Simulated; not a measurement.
# Cs2CuClO2, HSE06: a self-consistent calculation at fixed positions

Program: an electronic-structure code (development build), plane waves with its own PAW datasets. The cell is a known structure type with other elements put in, at an estimated volume. It was generated, and needn't be a real material.

## Input

Lengths are in Å, energies in eV and positions fractional. Keys for the starting density, mixing and convergence are left out.

```yaml
crystal:
  lattice:
    - [2.27343332, 3.93769941, 0.0]
    - [-2.27343332, 3.93769941, 0.0]
    - [0.0, -2.62513328, 10.15509182]
  atoms:
    - { symbol: Cs, position: [0.255, 0.255, 0.765] }
    - { symbol: Cs, position: [0.745, 0.745, 0.235] }
    - { symbol: Cu, position: [0.5, 0.5, 0.5], spin: 1.0 }
    - { symbol: Cl, position: [0.0, 0.0, 0.0] }
    - { symbol: O, position: [0.437, 0.437, 0.311] }
    - { symbol: O, position: [0.563, 0.563, 0.689] }
kpoints:
  mp_grid: { grid: [5, 5, 2], shift: [0, 0, 0] }
magnetization:
  spin_polarized: true
scf:
  occupations: { method: fermi_dirac, width: 0.0551 }
hamiltonian:
  pseudopotentials: { kind: paw }
  xc: hse06
basis:
  ecutwfc: 420
```

## Result

- Free energy: -20189.4928 eV per cell, -3364.9155 eV per atom (its zero depends on the PAW datasets)
- Energy extrapolated to zero smearing: -20189.4928 eV per cell
- Valence electrons: 56
- k-points at the start of the run: 18
- Spin: collinear
- Total spin moment of the cell: about 2.0 μB

Electrons near each atom are the smooth valence density's integral over a sphere (radii in Å: Cs 1.40, Cu 1.40, Cl 1.28, O 0.95). The spheres may overlap, only waves up to 11 Å⁻¹ are summed, and the values aren't ionic charges. The spin moments are the program's own, from other spheres that don't overlap.

| Atom | Electrons | Spin moment, μB |
|---|---|---|
| Cs 1 | 6.73 | 0.04 |
| Cs 2 | 6.73 | 0.04 |
| Cu 3 | 18.60 | 0.23 |
| Cl 4 | 6.21 | 0.03 |
| O 5 | 5.43 | 0.73 |
| O 6 | 5.43 | 0.73 |

Long-wave Fourier components of the smooth valence density, as its integral over the cell times exp(-iG·r), in electrons:

| h k l | d, Å | Re | Im |
|---|---|---|---|
| 0 0 1 | 10.155 | -14.4 | 0.00 |
| 0 0 2 | 5.077 | 3.23 | 0.00 |
| 1 1 -1 | 3.905 | -20.9 | 0.00 |
| 0 1 0 | 3.905 | -20.9 | -0.06 |
| 1 0 0 | 3.905 | -20.9 | 0.06 |
| 0 1 -1 | 3.812 | 18.9 | -0.05 |
| 1 0 -1 | 3.812 | 18.9 | 0.05 |
| 1 1 0 | 3.812 | 18.9 | 0.00 |
| 0 1 1 | 3.498 | 27.5 | 0.10 |
| 1 1 -2 | 3.498 | 27.5 | 0.00 |
| 1 0 1 | 3.498 | 27.5 | -0.10 |
| 0 0 3 | 3.385 | -4.34 | 0.00 |
| 0 1 -2 | 3.307 | -8.38 | 0.13 |
| 1 0 -2 | 3.307 | -8.38 | -0.13 |

This state isn't known to be the ground state.
